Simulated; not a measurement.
# Cl2Br6, PBE: a self-consistent calculation at fixed positions

Program: an electronic-structure code (development build), plane waves with its own PAW datasets. The cell is a known structure type with other elements put in, then strained and with its atoms displaced. It was generated, and needn't be a real material.

## Input

Lengths are in Å, energies in eV and positions fractional. Keys for the starting density, mixing and convergence are left out.

```yaml
crystal:
  lattice:
    - [5.354532, -0.04061, 0.047828]
    - [0.822656, 5.628686, -0.045128]
    - [1.718881, 2.312259, 7.716826]
  atoms:
    - { symbol: Cl, position: [0.169961, 0.498624, 0.180358] }
    - { symbol: Cl, position: [0.806077, 0.501651, 0.81072] }
    - { symbol: Br, position: [0.826417, 0.203128, 0.159785] }
    - { symbol: Br, position: [0.143517, 0.771039, 0.849597] }
    - { symbol: Br, position: [0.212035, 0.232746, 0.484269] }
    - { symbol: Br, position: [0.772359, 0.771448, 0.537224] }
    - { symbol: Br, position: [0.452332, 0.783691, 0.209702] }
    - { symbol: Br, position: [0.558026, 0.208858, 0.802028] }
kpoints:
  mp_grid: { grid: [4, 4, 3], shift: [0.5, 0.0, 0.5] }
magnetization:
  spin_polarized: false
scf:
  occupations: { method: gaussian, width: 0.0199 }
  lower_state_search: "off"
hamiltonian:
  pseudopotentials: { kind: paw }
  xc: pbe
basis:
  ecutwfc: 420
```

## Result

- Free energy: -18855.3312 eV per cell, -2356.9164 eV per atom (its zero depends on the PAW datasets)
- Energy extrapolated to zero smearing: -18855.3312 eV per cell
- Valence electrons: 56
- k-points at the start of the run: 24
- Spin: not polarised

Electrons near each atom are the smooth valence density's integral over a sphere (radii in Å: Cl 1.28, Br 1.40). The spheres may overlap, only waves up to 11 Å⁻¹ are summed, and the values aren't ionic charges.

| Atom | Electrons |
|---|---|
| Cl 1 | 5.98 |
| Cl 2 | 6.09 |
| Br 3 | 5.86 |
| Br 4 | 5.88 |
| Br 5 | 5.85 |
| Br 6 | 5.90 |
| Br 7 | 5.87 |
| Br 8 | 5.95 |

Long-wave Fourier components of the smooth valence density, as its integral over the cell times exp(-iG·r), in electrons:

| h k l | d, Å | Re | Im |
|---|---|---|---|
| 0 0 1 | 7.723 | 3.23 | 0.56 |
| 0 1 0 | 5.409 | -5.04 | 0.19 |
| 1 0 0 | 5.214 | 2.24 | 1.21 |
| 0 1 1 | 5.162 | -4.03 | -0.34 |
| 1 0 1 | 4.745 | -6.14 | 0.43 |
| 1 1 1 | 4.094 | 7.51 | 1.08 |
| 1 0 -1 | 3.994 | 6.03 | 0.04 |
| 0 1 -1 | 3.942 | -2.53 | 0.56 |
| 1 1 0 | 3.909 | -3.02 | 0.78 |
| 0 0 2 | 3.861 | -7.91 | -0.75 |
| 0 1 2 | 3.666 | 4.10 | -0.51 |
| 1 -1 0 | 3.616 | -5.06 | 0.36 |
| 1 0 2 | 3.418 | 4.28 | -1.58 |
| 1 1 2 | 3.382 | -6.93 | 1.31 |

This state isn't known to be the ground state.
